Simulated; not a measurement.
# OsCd2Na3N6, r2SCAN: a self-consistent calculation at fixed positions

Program: an electronic-structure code (development build), plane waves with its own PAW datasets. The cell is a known structure type with other elements put in, then strained and with its atoms displaced. It was generated, and needn't be a real material.

## Input

Lengths are in Å, energies in eV and positions fractional. Keys for the starting density, mixing and convergence are left out.

```yaml
crystal:
  lattice:
    - [2.922012, 5.068029, 0.006417]
    - [2.926864, -5.070837, -0.013036]
    - [2.011053, -0.011596, -5.526507]
  atoms:
    - { symbol: Os, position: [0.011224, 0.996508, 0.007235] }
    - { symbol: Cd, position: [0.668303, 0.347383, 0.991028] }
    - { symbol: Cd, position: [0.350878, 0.691114, 0.001962] }
    - { symbol: Na, position: [0.505087, 0.499181, 0.504193] }
    - { symbol: Na, position: [0.816847, 0.152037, 0.495529] }
    - { symbol: Na, position: [0.15234, 0.824038, 0.49819] }
    - { symbol: "N", position: [0.626191, 0.929062, 0.225806] }
    - { symbol: "N", position: [0.107682, 0.389948, 0.767539] }
    - { symbol: "N", position: [0.371114, 0.094753, 0.762885] }
    - { symbol: "N", position: [0.917396, 0.627611, 0.208268] }
    - { symbol: "N", position: [0.781982, 0.781887, 0.796179] }
    - { symbol: "N", position: [0.218566, 0.216894, 0.22092] }
kpoints:
  mp_grid: { grid: [4, 4, 3], shift: [0.5, 0.5, 0.0] }
magnetization:
  spin_polarized: false
scf:
  occupations: { method: fermi_dirac }
  lower_state_search: "off"
hamiltonian:
  pseudopotentials: { kind: paw }
  xc: r2scan
basis:
  ecutwfc: 500
```

## Result

- Free energy: -34700.1445 eV per cell, -2891.6787 eV per atom (its zero depends on the PAW datasets)
- Energy extrapolated to zero smearing: -34699.9915 eV per cell
- Valence electrons: 113
- k-points at the start of the run: 24
- Spin: not polarised

Electrons near each atom are the smooth valence density's integral over a sphere (radii in Å: Os 1.40, Cd 1.40, Na 1.40, N 1.02). The spheres may overlap, only waves up to 11 Å⁻¹ are summed, and the values aren't ionic charges.

| Atom | Electrons |
|---|---|
| Os 1 | 14.90 |
| Cd 2 | 18.72 |
| Cd 3 | 18.70 |
| Na 4 | 8.53 |
| Na 5 | 8.42 |
| Na 6 | 8.42 |
| N 7 | 4.60 |
| N 8 | 4.54 |
| N 9 | 4.64 |
| N 10 | 4.69 |
| N 11 | 4.67 |
| N 12 | 4.64 |

Long-wave Fourier components of the smooth valence density, as its integral over the cell times exp(-iG·r), in electrons:

| h k l | d, Å | Re | Im |
|---|---|---|---|
| 0 0 1 | 5.524 | 28.7 | 0.13 |
| 1 -1 0 | 5.069 | 0.96 | -2.77 |
| 1 0 0 | 4.831 | -3.12 | 0.58 |
| 0 1 0 | 4.830 | -0.17 | 2.53 |
| 0 1 1 | 4.348 | -0.90 | 0.48 |
| 1 0 1 | 4.338 | -2.91 | -1.28 |
| 1 -1 -1 | 3.742 | -4.00 | -2.06 |
| 1 -1 1 | 3.728 | -2.01 | -1.49 |
| 1 0 -1 | 3.193 | -6.29 | 1.37 |
| 0 1 -1 | 3.188 | -5.94 | 3.98 |
| 1 1 1 | 2.886 | 11.6 | -6.91 |
| 2 -1 0 | 2.879 | 15.1 | -3.02 |
| 1 -2 0 | 2.878 | 14.3 | 4.87 |
| 0 1 2 | 2.790 | -4.64 | 2.26 |

This state isn't known to be the ground state.
